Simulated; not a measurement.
# Rh2Sb2S2, LDA: a self-consistent calculation at fixed positions

Program: an electronic-structure code (development build), plane waves with its own PAW datasets. The cell is a known structure type with other elements put in, at an estimated volume. It was generated, and needn't be a real material.

## Input

Lengths are in Å, energies in eV and positions fractional. Keys for the starting density, mixing and convergence are left out.

```yaml
crystal:
  lattice:
    - [4.910349, 0.0, 0.0]
    - [0.0, 5.896852, 0.0]
    - [0.0, 0.0, 3.635653]
  atoms:
    - { symbol: Rh, position: [0.2806, 0.0, 0.0], spin: 1, spin_axis: [-0.63299, 0.29945, 0.7139] }
    - { symbol: Rh, position: [0.7194, 0.5, 0.5], spin: 1, spin_axis: [0.53221, -0.65358, 0.53814] }
    - { symbol: Sb, position: [0.0412, 0.374, 0.0] }
    - { symbol: Sb, position: [0.9588, 0.874, 0.5] }
    - { symbol: S, position: [0.454, 0.6337, 0.0] }
    - { symbol: S, position: [0.546, 0.1337, 0.5] }
kpoints:
  mp_grid: { grid: [4, 3, 5], shift: [0.0, 0.0, 0.0] }
magnetization:
  noncollinear: true
  spin_orbit: false
scf:
  occupations: { method: cold, width: 0.0107 }
hamiltonian:
  pseudopotentials: { kind: paw }
  xc: lda
basis:
  ecutwfc: 420
```

## Result

- Free energy: -26971.5468 eV per cell, -4495.2578 eV per atom (its zero depends on the PAW datasets)
- Energy extrapolated to zero smearing: -26971.5467 eV per cell
- Valence electrons: 76
- k-points at the start of the run: 18
- Spin: spinor wavefunctions, with every site's spin moment under 0.01 μB

Electrons near each atom are the smooth valence density's integral over a sphere (radii in Å: Rh 1.40, Sb 1.40, S 1.32). The spheres may overlap, only waves up to 11 Å⁻¹ are summed, and the values aren't ionic charges.

| Atom | Electrons |
|---|---|
| Rh 1 | 16.78 |
| Rh 2 | 16.78 |
| Sb 3 | 13.37 |
| Sb 4 | 13.37 |
| S 5 | 5.56 |
| S 6 | 5.56 |

Long-wave Fourier components of the smooth valence density, as the integral over the cell of the density times exp(-iG·r), in electrons:

| h k l | d, Å | Re | Im |
|---|---|---|---|
| 1 0 0 | 4.910 | 9.32 | 0.00 |
| 1 1 0 | 3.773 | -2.32 | -19.6 |
| 1 -1 0 | 3.773 | 2.32 | -19.6 |
| 0 1 1 | 3.095 | 5.60 | -8.92 |
| 0 1 -1 | 3.095 | 5.60 | -8.92 |
| 0 2 0 | 2.948 | 20.4 | 12.5 |
| 1 0 1 | 2.922 | 0.00 | -26.5 |
| 1 0 -1 | 2.922 | 0.00 | -26.5 |
| 1 1 1 | 2.618 | -11.6 | -13.6 |
| 1 1 -1 | 2.618 | -11.6 | -13.6 |
| 1 -1 1 | 2.618 | -11.6 | 13.6 |
| 1 -1 -1 | 2.618 | -11.6 | 13.6 |
| 1 2 0 | 2.528 | -3.18 | 18.2 |
| 1 -2 0 | 2.528 | -3.18 | -18.2 |

This state isn't known to be the ground state.
